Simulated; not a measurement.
# Fe2B2O6, r2SCAN +U: a self-consistent calculation at fixed positions

Program: an electronic-structure code (development build), plane waves with its own PAW datasets. The cell is strained, with displaced atoms. It was generated, and needn't be a real material. It carries a charge of -2 e.

## Input

Lengths are in Å, energies in eV and positions fractional. Keys for the starting density, mixing and convergence are left out.

```yaml
crystal:
  lattice:
    - [4.545998, -2.5e-05, -0.032734]
    - [-2.27302, 4.053485, -0.013165]
    - [-0.034159, -2.737912, 4.907416]
  atoms:
    - { symbol: Fe, position: [0.007295, 0.021979, 0.007704], spin: 4.0 }
    - { symbol: Fe, position: [0.508319, 0.016421, 0.508296], spin: 4.0 }
    - { symbol: B, position: [0.264064, 0.517639, 0.765975] }
    - { symbol: B, position: [0.769202, 0.513443, 0.256202] }
    - { symbol: O, position: [0.530939, 0.479941, 0.750474] }
    - { symbol: O, position: [0.239662, 0.798027, 0.759869] }
    - { symbol: O, position: [0.973339, 0.200082, 0.751952] }
    - { symbol: O, position: [0.463826, 0.501084, 0.238923] }
    - { symbol: O, position: [0.770778, 0.212145, 0.256837] }
    - { symbol: O, position: [0.05004, 0.807555, 0.249796] }
kpoints:
  mp_grid: { grid: [5, 5, 4], shift: [0.0, 0.5, 0.0] }
magnetization:
  spin_polarized: true
scf:
  occupations: { method: fermi_dirac }
hamiltonian:
  pseudopotentials: { kind: paw }
  xc: r2scan
  hubbard:
    projectors: atomic
    sites: [{ species: Fe, l: d, u_eff: 5.74 }]
    double_counting: amf
total_charge: -2
basis:
  ecutwfc: 500
```

## Result

- Free energy: -12688.9873 eV per cell, -1268.8987 eV per atom (its zero depends on the PAW datasets)
- Energy extrapolated to zero smearing: -12688.9873 eV per cell
- Valence electrons: 76
- k-points at the start of the run: 51
- Spin: collinear, with every site's spin moment under 0.01 μB

Electrons near each atom are the smooth valence density's integral over a sphere (radii in Å: Fe 1.40, B 1.15, O 0.95). The spheres may overlap, only waves up to 11 Å⁻¹ are summed, and the values aren't ionic charges.

| Atom | Electrons |
|---|---|
| Fe 1 | 16.18 |
| Fe 2 | 15.88 |
| B 3 | 5.74 |
| B 4 | 5.49 |
| O 5 | 6.10 |
| O 6 | 6.01 |
| O 7 | 6.04 |
| O 8 | 6.04 |
| O 9 | 6.01 |
| O 10 | 6.04 |

Long-wave Fourier components of the smooth valence density, as the integral over the cell of the density times exp(-iG·r), in electrons:

| h k l | d, Å | Re | Im |
|---|---|---|---|
| 0 0 1 | 4.887 | 0.72 | 0.06 |
| 0 1 -1 | 3.921 | -0.89 | -0.14 |
| 1 -1 0 | 3.833 | 1.17 | 0.07 |
| 1 0 0 | 3.808 | 0.99 | -0.86 |
| 0 1 0 | 3.525 | 17.4 | -3.44 |
| 1 0 -1 | 3.516 | 15.9 | -0.26 |
| 1 -1 1 | 3.480 | 18.2 | 1.05 |
| 0 1 -2 | 2.739 | 27.0 | -0.55 |
| 1 -1 -1 | 2.699 | 26.5 | 2.32 |
| 1 0 1 | 2.666 | 27.3 | -3.07 |
| 0 0 2 | 2.443 | -5.13 | -1.41 |
| 1 0 -2 | 2.380 | -0.86 | -0.01 |
| 0 1 1 | 2.359 | 0.11 | 0.10 |
| 1 -1 2 | 2.352 | -0.91 | -0.39 |

A later search on this cell and these settings reached a state 1.6 meV per atom lower, so the state above isn't the ground state.
